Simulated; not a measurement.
# Sr2In4Ir2, a composed functional: a self-consistent calculation at fixed positions

Program: an electronic-structure code (development build), plane waves with its own PAW datasets. The cell is a known structure type with other elements put in, at an estimated volume. It was generated, and needn't be a real material.

## Input

Lengths are in Å, energies in eV and positions fractional. Keys for the starting density, mixing and convergence are left out.

```yaml
crystal:
  lattice:
    - [4.334317, 0.0, 0.0]
    - [2.167159, -5.628355, 0.0]
    - [0.0, 0.0, -7.880577]
  atoms:
    - { symbol: Sr, position: [0.05421, 0.89158, 0.75] }
    - { symbol: Sr, position: [0.94579, 0.10842, 0.25] }
    - { symbol: In, position: [0.33619, 0.32762, 0.94503] }
    - { symbol: In, position: [0.66381, 0.67238, 0.44503] }
    - { symbol: In, position: [0.66381, 0.67238, 0.05497] }
    - { symbol: In, position: [0.33619, 0.32762, 0.55497] }
    - { symbol: Ir, position: [0.78136, 0.43728, 0.75] }
    - { symbol: Ir, position: [0.21864, 0.56272, 0.25] }
kpoints:
  mp_grid: { grid: [3, 2, 2], shift: [0, 0, 0] }
magnetization:
  spin_polarized: false
scf:
  occupations: { method: fermi_dirac }
hamiltonian:
  pseudopotentials: { kind: paw }
  xc: { exchange: pbesol, correlation: pbesol, exx: { coeff: 0.331 } }
basis:
  ecutwfc: 420
```

## Result

The hybrid ran on the mesh above. Its free energy and density were then corrected to a 5×3×3 mesh, by adding the change that a PBEsol run showed between the two meshes.

- Free energy: -52956.0224 eV per cell, -6619.5028 eV per atom (its zero depends on the PAW datasets)
- Valence electrons: 106
- k-points at the start of the run: 8
- Spin: not polarised

Electrons near each atom are the smooth valence density's integral over a sphere (radii in Å: Sr 1.40, In 1.40, Ir 1.40). The spheres may overlap, only waves up to 11 Å⁻¹ are summed, and the values aren't ionic charges.

| Atom | Electrons |
|---|---|
| Sr 1 | 8.04 |
| Sr 2 | 8.04 |
| In 3 | 11.60 |
| In 4 | 11.60 |
| In 5 | 11.60 |
| In 6 | 11.60 |
| Ir 7 | 16.10 |
| Ir 8 | 16.10 |

Long-wave Fourier components of the smooth valence density, as its integral over the cell times exp(-iG·r), in electrons:

| h k l | d, Å | Re | Im |
|---|---|---|---|
| 0 1 0 | 5.628 | -35.6 | 0.00 |
| 0 1 1 | 4.580 | 13.9 | 0.00 |
| 0 1 -1 | 4.580 | -13.9 | 0.00 |
| 1 0 0 | 4.045 | -2.81 | 0.00 |
| 1 1 0 | 4.045 | -2.81 | 0.00 |
| 0 0 2 | 3.940 | -8.68 | 0.00 |
| 1 0 1 | 3.599 | -9.18 | 0.00 |
| 1 0 -1 | 3.599 | 9.18 | 0.00 |
| 1 1 1 | 3.599 | 9.18 | 0.00 |
| 1 1 -1 | 3.599 | -9.18 | 0.00 |
| 0 1 2 | 3.228 | 0.56 | 0.00 |
| 0 1 -2 | 3.228 | 0.56 | 0.00 |
| 1 2 0 | 2.837 | 22.6 | 0.00 |
| 1 -1 0 | 2.837 | 22.6 | 0.00 |

This state isn't known to be the ground state.
